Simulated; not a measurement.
# TlInS2, HSE06: a self-consistent calculation at fixed positions

Program: an electronic-structure code (development build), plane waves with its own PAW datasets. The cell is a crystal's, with a point defect. It was generated, and needn't be a real material.

## Input

Lengths are in Å, energies in eV and positions fractional. Keys for the starting density, mixing and convergence are left out.

```yaml
crystal:
  lattice:
    - [-0.076133, -1.879964, 3.25968]
    - [0.981223, -1.862036, -3.409006]
    - [7.708988, 0.074235, -0.1352]
  atoms:
    - { symbol: Tl, position: [0.519694, 0.96403, 0.479783] }
    - { symbol: In, position: [0.903619, 0.917415, 0.004126] }
    - { symbol: S, position: [0.76496, 0.529945, 0.674225] }
    - { symbol: S, position: [0.182184, 0.45712, 0.351142] }
kpoints:
  mp_grid: { grid: [4, 3, 2], shift: [0, 0, 0] }
magnetization:
  spin_polarized: false
scf:
  occupations: { method: fermi_dirac }
hamiltonian:
  pseudopotentials: { kind: paw }
  xc: hse06
basis:
  ecutwfc: 420
```

## Result

The hybrid ran on the mesh above. Its free energy and density were then corrected to a 6×5×3 mesh, by adding the change that a PBE run showed between the two meshes.

- Free energy: -18853.1022 eV per cell, -4713.2755 eV per atom (its zero depends on the PAW datasets)
- Valence electrons: 38
- k-points at the start of the run: 14
- Spin: not polarised

Electrons near each atom are the smooth valence density's integral over a sphere (radii in Å: Tl 1.40, In 1.40, S 1.32). The spheres may overlap, only waves up to 11 Å⁻¹ are summed, and the values aren't ionic charges.

| Atom | Electrons |
|---|---|
| Tl 1 | 11.61 |
| In 2 | 11.20 |
| S 3 | 5.34 |
| S 4 | 5.65 |

Long-wave Fourier components of the smooth valence density, as the integral over the cell of the density times exp(-iG·r), in electrons:

| h k l | d, Å | Re | Im |
|---|---|---|---|
| 0 0 1 | 7.411 | -5.36 | -1.24 |
| 0 0 2 | 3.706 | 13.6 | 2.07 |
| 0 1 1 | 3.392 | 2.12 | 1.18 |
| 1 -1 0 | 3.323 | 0.81 | 3.25 |
| 0 1 0 | 3.316 | 8.35 | 5.50 |
| 1 -1 -1 | 3.234 | 9.64 | -3.51 |
| 1 0 0 | 3.219 | 0.79 | 5.67 |
| 1 0 1 | 3.077 | 8.20 | 3.78 |
| 0 1 2 | 2.895 | 15.6 | 5.90 |
| 1 -1 1 | 2.864 | 17.8 | -0.78 |
| 1 0 -1 | 2.842 | 15.3 | 3.49 |
| 0 1 -1 | 2.759 | 2.94 | 3.37 |
| 1 -1 -2 | 2.701 | 5.54 | 5.59 |
| 1 0 2 | 2.572 | 2.75 | 2.72 |

This state isn't known to be the ground state.
